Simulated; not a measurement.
# S2O8Co2, a composed functional: a self-consistent calculation at fixed positions

Program: an electronic-structure code (development build), plane waves with its own PAW datasets. The cell is strained, with displaced atoms. It was generated, and needn't be a real material.

## Input

Lengths are in Å, energies in eV and positions fractional. Keys for the starting density, mixing and convergence are left out.

```yaml
crystal:
  lattice:
    - [8.822857, 0.010718, -0.019489]
    - [0.008282, 6.826134, 0.010449]
    - [-0.549426, 0.006707, 4.818463]
  atoms:
    - { symbol: S, position: [0.321173, 0.249549, 0.969594] }
    - { symbol: S, position: [0.676647, 0.75282, 0.014265] }
    - { symbol: O, position: [0.387597, 0.234127, 0.72008] }
    - { symbol: O, position: [0.620135, 0.747536, 0.295175] }
    - { symbol: Co, position: [0.009561, 0.002709, 0.993306] }
    - { symbol: Co, position: [0.002182, 0.497995, 0.03412] }
    - { symbol: O, position: [0.138149, 0.254491, 0.934175] }
    - { symbol: O, position: [0.847908, 0.743241, 0.098997] }
    - { symbol: O, position: [0.381279, 0.084523, 0.115941] }
    - { symbol: O, position: [0.624917, 0.568482, 0.860379] }
    - { symbol: O, position: [0.619415, 0.91474, 0.893508] }
    - { symbol: O, position: [0.383628, 0.415068, 0.134353] }
kpoints:
  mp_grid: { grid: [2, 3, 4], shift: [0.5, 0.5, 0.5] }
magnetization:
  spin_polarized: false
scf:
  occupations: { method: fermi_dirac, width: 0.0749 }
  lower_state_search: "off"
hamiltonian:
  pseudopotentials: { kind: paw }
  xc: { exchange: r2scan, correlation: pbe }
basis:
  ecutwfc: 500
```

## Result

- Free energy: -16600.8374 eV per cell, -1383.4031 eV per atom (its zero depends on the PAW datasets)
- Energy extrapolated to zero smearing: -16600.6264 eV per cell
- Valence electrons: 94
- k-points at the start of the run: 12
- Spin: not polarised

Electrons near each atom are the smooth valence density's integral over a sphere (radii in Å: S 1.32, O 0.95, Co 1.39). The spheres may overlap, only waves up to 11 Å⁻¹ are summed, and the values aren't ionic charges.

| Atom | Electrons |
|---|---|
| S 1 | 10.51 |
| S 2 | 10.56 |
| O 3 | 5.97 |
| O 4 | 5.80 |
| Co 5 | 15.77 |
| Co 6 | 15.78 |
| O 7 | 5.83 |
| O 8 | 5.90 |
| O 9 | 5.98 |
| O 10 | 5.80 |
| O 11 | 6.14 |
| O 12 | 5.88 |

Long-wave Fourier components of the smooth valence density, as the integral over the cell of the density times exp(-iG·r), in electrons:

| h k l | d, Å | Re | Im |
|---|---|---|---|
| 1 0 0 | 8.764 | 8.51 | -0.42 |
| 0 1 0 | 6.826 | -0.14 | -0.94 |
| 1 1 0 | 5.393 | -31.7 | -1.80 |
| 1 -1 0 | 5.378 | 30.6 | -1.26 |
| 0 0 1 | 4.817 | 58.8 | -3.14 |
| 1 0 -1 | 4.444 | 20.2 | 1.61 |
| 2 0 0 | 4.382 | 24.0 | -2.45 |
| 1 0 1 | 4.030 | 23.2 | -4.30 |
| 0 1 1 | 3.942 | 9.75 | 2.06 |
| 0 1 -1 | 3.930 | -8.06 | -5.29 |
| 1 -1 -1 | 3.727 | 14.1 | -2.47 |
| 1 1 -1 | 3.722 | -17.2 | -5.28 |
| 2 1 0 | 3.692 | 14.5 | -2.49 |
| 2 -1 0 | 3.683 | -14.0 | 1.40 |

This state isn't known to be the ground state. Spin polarisation was switched off, and a magnetic state may lie much lower.
